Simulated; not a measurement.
# BeK4P2, PBEsol: a self-consistent calculation at fixed positions

Program: an electronic-structure code (development build), plane waves with its own PAW datasets. The cell is a known structure type with other elements put in, at an estimated volume. It was generated, and needn't be a real material.

## Input

Lengths are in Å, energies in eV and positions fractional. Keys for the starting density, mixing and convergence are left out.

```yaml
crystal:
  lattice:
    - [2.77064, 4.798889, 0.0]
    - [-2.77064, 4.798889, 0.0]
    - [0.0, -3.199256, 8.388933]
  atoms:
    - { symbol: Be, position: [0.0, 0.0, 0.0] }
    - { symbol: K, position: [0.37615, 0.37615, 0.12845] }
    - { symbol: K, position: [0.62385, 0.62385, 0.87155] }
    - { symbol: P, position: [0.07985, 0.07985, 0.23955] }
    - { symbol: P, position: [0.92015, 0.92015, 0.76045] }
    - { symbol: K, position: [0.20833, 0.20833, 0.62499] }
    - { symbol: K, position: [0.79167, 0.79167, 0.37501] }
kpoints:
  mp_grid: { grid: [4, 4, 2], shift: [0.5, 0.5, 0.0] }
magnetization:
  spin_polarized: false
scf:
  occupations: { method: gaussian, width: 0.1352 }
  lower_state_search: "off"
hamiltonian:
  pseudopotentials: { kind: paw }
  xc: pbesol
basis:
  ecutwfc: 420
```

## Result

- Free energy: -7637.0915 eV per cell, -1091.0131 eV per atom (its zero depends on the PAW datasets)
- Energy extrapolated to zero smearing: -7637.0915 eV per cell
- Valence electrons: 48
- k-points at the start of the run: 12
- Spin: not polarised

Electrons near each atom are the smooth valence density's integral over a sphere (radii in Å: Be 1.31, K 1.40, P 1.39). The spheres may overlap, only waves up to 11 Å⁻¹ are summed, and the values aren't ionic charges.

| Atom | Electrons |
|---|---|
| Be 1 | 2.12 |
| K 2 | 7.85 |
| K 3 | 7.85 |
| P 4 | 4.43 |
| P 5 | 4.43 |
| K 6 | 7.84 |
| K 7 | 7.84 |

Long-wave Fourier components of the smooth valence density, as its integral over the cell times exp(-iG·r), in electrons:

| h k l | d, Å | Re | Im |
|---|---|---|---|
| 0 0 1 | 8.389 | 2.09 | 0.00 |
| 1 1 -1 | 4.714 | 1.42 | 0.00 |
| 0 1 0 | 4.714 | 1.42 | 0.00 |
| 1 0 0 | 4.714 | 1.42 | 0.00 |
| 0 1 -1 | 4.484 | -6.46 | 0.00 |
| 1 0 -1 | 4.484 | -6.46 | 0.00 |
| 1 1 0 | 4.484 | -6.46 | 0.00 |
| 0 0 2 | 4.194 | -6.08 | 0.00 |
| 0 1 1 | 3.816 | -7.57 | 0.00 |
| 1 0 1 | 3.816 | -7.57 | 0.00 |
| 1 1 -2 | 3.816 | -7.57 | 0.00 |
| 0 1 -2 | 3.473 | 16.2 | 0.00 |
| 1 0 -2 | 3.473 | 16.2 | 0.00 |
| 1 1 1 | 3.473 | 16.2 | 0.00 |

This state isn't known to be the ground state.
